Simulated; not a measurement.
# I4Tl2Ag2, PBE: a self-consistent calculation at fixed positions

Program: an electronic-structure code (development build), plane waves with its own PAW datasets. The cell is strained, with displaced atoms. It was generated, and needn't be a real material.

## Input

Lengths are in Å, energies in eV and positions fractional. Keys for the starting density, mixing and convergence are left out.

```yaml
crystal:
  lattice:
    - [-4.239364, 4.154376, 3.848553]
    - [4.205369, -4.18904, 3.849281]
    - [4.279037, 4.228714, -3.886294]
  atoms:
    - { symbol: I, position: [0.665301, 0.128891, 0.825178] }
    - { symbol: I, position: [0.173574, 0.293539, 0.530899] }
    - { symbol: I, position: [0.359676, 0.810909, 0.14553] }
    - { symbol: I, position: [0.810104, 0.662744, 0.464974] }
    - { symbol: Tl, position: [0.239472, 0.227632, 0.007961] }
    - { symbol: Tl, position: [0.763202, 0.803983, 0.046041] }
    - { symbol: Ag, position: [0.255971, 0.717269, 0.482069] }
    - { symbol: Ag, position: [0.763349, 0.255812, 0.494902] }
kpoints:
  mp_grid: { grid: [3, 3, 3], shift: [0.5, 0.5, 0.5] }
magnetization:
  spin_polarized: false
scf:
  occupations: { method: cold, width: 0.2962 }
  lower_state_search: "off"
hamiltonian:
  pseudopotentials: { kind: paw }
  xc: pbe
basis:
  ecutwfc: 420
```

## Result

- Free energy: -68124.2437 eV per cell, -8515.5305 eV per atom (its zero depends on the PAW datasets)
- Energy extrapolated to zero smearing: -68124.2437 eV per cell
- Valence electrons: 132
- k-points at the start of the run: 14
- Spin: not polarised

Electrons near each atom are the smooth valence density's integral over a sphere (radii in Å: I 1.40, Tl 1.40, Ag 1.40). The spheres may overlap, only waves up to 11 Å⁻¹ are summed, and the values aren't ionic charges.

| Atom | Electrons |
|---|---|
| I 1 | 15.11 |
| I 2 | 15.10 |
| I 3 | 15.10 |
| I 4 | 15.09 |
| Tl 5 | 11.12 |
| Tl 6 | 11.17 |
| Ag 7 | 17.94 |
| Ag 8 | 18.00 |

Long-wave Fourier components of the smooth valence density, as its integral over the cell times exp(-iG·r), in electrons:

| h k l | d, Å | Re | Im |
|---|---|---|---|
| 0 0 1 | 5.991 | -25.9 | -4.96 |
| 1 -1 0 | 5.935 | -21.0 | 12.8 |
| 1 0 -1 | 5.726 | -6.55 | -2.76 |
| 0 1 -1 | 5.695 | -1.07 | -0.24 |
| 0 1 0 | 5.676 | 4.88 | 0.56 |
| 1 0 0 | 5.645 | -2.16 | 1.92 |
| 1 -1 -1 | 4.242 | 20.1 | 4.37 |
| 1 -1 1 | 4.191 | 15.2 | 0.07 |
| 1 1 -1 | 3.849 | 1.44 | 4.98 |
| 1 0 -2 | 3.423 | 34.2 | -5.84 |
| 0 1 -2 | 3.403 | -23.2 | -0.03 |
| 2 -1 -1 | 3.391 | -35.3 | 4.46 |
| 0 1 1 | 3.391 | 43.8 | 7.40 |
| 1 -2 0 | 3.381 | -19.0 | 9.46 |

This state isn't known to be the ground state.
